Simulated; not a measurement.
# Sr2Ga2H2Si2, PBE: a self-consistent calculation at fixed positions

Program: an electronic-structure code (development build), plane waves with its own PAW datasets. The cell is strained, with displaced atoms. It was generated, and needn't be a real material.

## Input

Lengths are in Å, energies in eV and positions fractional. Keys for the starting density, mixing and convergence are left out.

```yaml
crystal:
  lattice:
    - [6.246923, 3.605955, 0.006193]
    - [-2.083579, 3.608157, 0.004271]
    - [0.001148, 0.006553, 4.972199]
  atoms:
    - { symbol: Sr, position: [0.988146, 0.991569, 0.003089] }
    - { symbol: Sr, position: [0.501218, 0.46168, 0.009658] }
    - { symbol: Ga, position: [0.335975, 0.021, 0.547983] }
    - { symbol: Ga, position: [0.834896, 0.526669, 0.555281] }
    - { symbol: H, position: [0.340032, 0.021877, 0.900654] }
    - { symbol: H, position: [0.83667, 0.453233, 0.905929] }
    - { symbol: Si, position: [0.143083, 0.498317, 0.431376] }
    - { symbol: Si, position: [0.671839, 0.993809, 0.437852] }
kpoints:
  mp_grid: { grid: [3, 4, 4], shift: [0.0, 0.0, 0.0] }
magnetization:
  spin_polarized: false
scf:
  occupations: { method: fermi_dirac }
  lower_state_search: "off"
hamiltonian:
  pseudopotentials: { kind: paw }
  xc: pbe
basis:
  ecutwfc: 420
```

## Result

- Free energy: -15960.6217 eV per cell, -1995.0777 eV per atom (its zero depends on the PAW datasets)
- Energy extrapolated to zero smearing: -15960.6163 eV per cell
- Valence electrons: 56
- k-points at the start of the run: 26
- Spin: not polarised

Electrons near each atom are the smooth valence density's integral over a sphere (radii in Å: Sr 1.40, Ga 1.40, H 0.66, Si 1.40). The spheres may overlap, only waves up to 11 Å⁻¹ are summed, and the values aren't ionic charges.

| Atom | Electrons |
|---|---|
| Sr 1 | 8.08 |
| Sr 2 | 8.06 |
| Ga 3 | 12.18 |
| Ga 4 | 12.37 |
| H 5 | 0.69 |
| H 6 | 0.68 |
| Si 7 | 3.37 |
| Si 8 | 3.40 |

Long-wave Fourier components of the smooth valence density, as its integral over the cell times exp(-iG·r), in electrons:

| h k l | d, Å | Re | Im |
|---|---|---|---|
| 1 0 0 | 7.213 | 0.41 | 1.06 |
| 0 0 1 | 4.972 | -10.1 | 5.42 |
| 0 1 0 | 4.167 | 0.26 | -1.12 |
| 1 0 1 | 4.097 | -0.48 | 0.71 |
| 1 0 -1 | 4.090 | 0.23 | 0.15 |
| 1 -1 0 | 3.608 | 0.68 | -18.0 |
| 1 1 0 | 3.608 | -4.35 | -11.9 |
| 2 0 0 | 3.607 | -0.48 | 16.5 |
| 0 1 1 | 3.197 | -0.08 | -1.64 |
| 0 1 -1 | 3.190 | -0.03 | -1.41 |
| 1 1 1 | 2.924 | 25.9 | 8.35 |
| 2 0 1 | 2.922 | 10.6 | -14.7 |
| 1 -1 -1 | 2.921 | 8.87 | 14.7 |
| 1 -1 1 | 2.919 | 22.1 | 9.75 |

This state isn't known to be the ground state.
